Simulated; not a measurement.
# BaRhDy2O5, a composed functional: a self-consistent calculation at fixed positions

Program: an electronic-structure code (development build), plane waves with its own PAW datasets. The cell is a known structure type with other elements put in, at an estimated volume. It was generated, and needn't be a real material.

## Input

Lengths are in Å, energies in eV and positions fractional. Keys for the starting density, mixing and convergence are left out.

```yaml
crystal:
  lattice:
    - [0.0, 5.783997, 0.0]
    - [3.77757, 0.0, 0.0]
    - [1.888785, 2.891999, -5.682875]
  atoms:
    - { symbol: Ba, position: [0.0, 0.0, 0.0] }
    - { symbol: Rh, position: [0.5, 0.5, 0.0] }
    - { symbol: Dy, position: [0.7029, 0.2029, 0.5942] }
    - { symbol: Dy, position: [0.2971, 0.7971, 0.4058] }
    - { symbol: O, position: [0.112, 0.352, 0.296] }
    - { symbol: O, position: [0.592, 0.352, 0.296] }
    - { symbol: O, position: [0.888, 0.648, 0.704] }
    - { symbol: O, position: [0.408, 0.648, 0.704] }
    - { symbol: O, position: [0.5, 0.0, 0.0] }
kpoints:
  mp_grid: { grid: [4, 5, 3], shift: [0.5, 0.0, 0.0] }
magnetization:
  spin_polarized: false
scf:
  occupations: { method: fermi_dirac }
  lower_state_search: "off"
hamiltonian:
  pseudopotentials: { kind: paw }
  xc:
    exchange: { pbe: { weight: 1.0, kappa: 0.523, mu: 0.2417 } }
    correlation: { pbe: { weight: 1.0, beta: 0.0868 } }
basis:
  ecutwfc: 420
```

## Result

- Free energy: -36407.9552 eV per cell, -4045.3284 eV per atom (its zero depends on the PAW datasets)
- Energy extrapolated to zero smearing: -36407.1844 eV per cell
- Valence electrons: 97
- k-points at the start of the run: 30
- Spin: not polarised

Electrons near each atom are the smooth valence density's integral over a sphere (radii in Å: Ba 1.40, Rh 1.40, Dy 1.40, O 0.95). The spheres may overlap, only waves up to 11 Å⁻¹ are summed, and the values aren't ionic charges.

| Atom | Electrons |
|---|---|
| Ba 1 | 7.38 |
| Rh 2 | 16.83 |
| Dy 3 | 18.09 |
| Dy 4 | 18.09 |
| O 5 | 5.64 |
| O 6 | 5.64 |
| O 7 | 5.64 |
| O 8 | 5.64 |
| O 9 | 5.88 |

Long-wave Fourier components of the smooth valence density, as its integral over the cell times exp(-iG·r), in electrons:

| h k l | d, Å | Re | Im |
|---|---|---|---|
| 0 0 1 | 5.683 | -7.46 | 0.00 |
| 1 0 0 | 5.155 | -23.6 | 0.00 |
| 1 0 1 | 5.155 | -23.6 | 0.00 |
| 0 1 0 | 3.585 | -6.19 | 0.00 |
| 0 1 1 | 3.585 | -6.19 | 0.00 |
| 1 0 -1 | 3.169 | 9.63 | 0.00 |
| 1 0 2 | 3.169 | 9.63 | 0.00 |
| 1 -1 0 | 3.163 | -15.1 | 0.00 |
| 1 1 1 | 3.163 | -15.1 | 0.00 |
| 2 0 1 | 2.892 | 25.0 | 0.00 |
| 0 0 2 | 2.841 | 12.2 | 0.00 |
| 1 1 0 | 2.764 | 28.1 | 0.00 |
| 1 1 2 | 2.764 | 28.1 | 0.00 |
| 1 -1 1 | 2.764 | 28.1 | 0.00 |

This state isn't known to be the ground state.
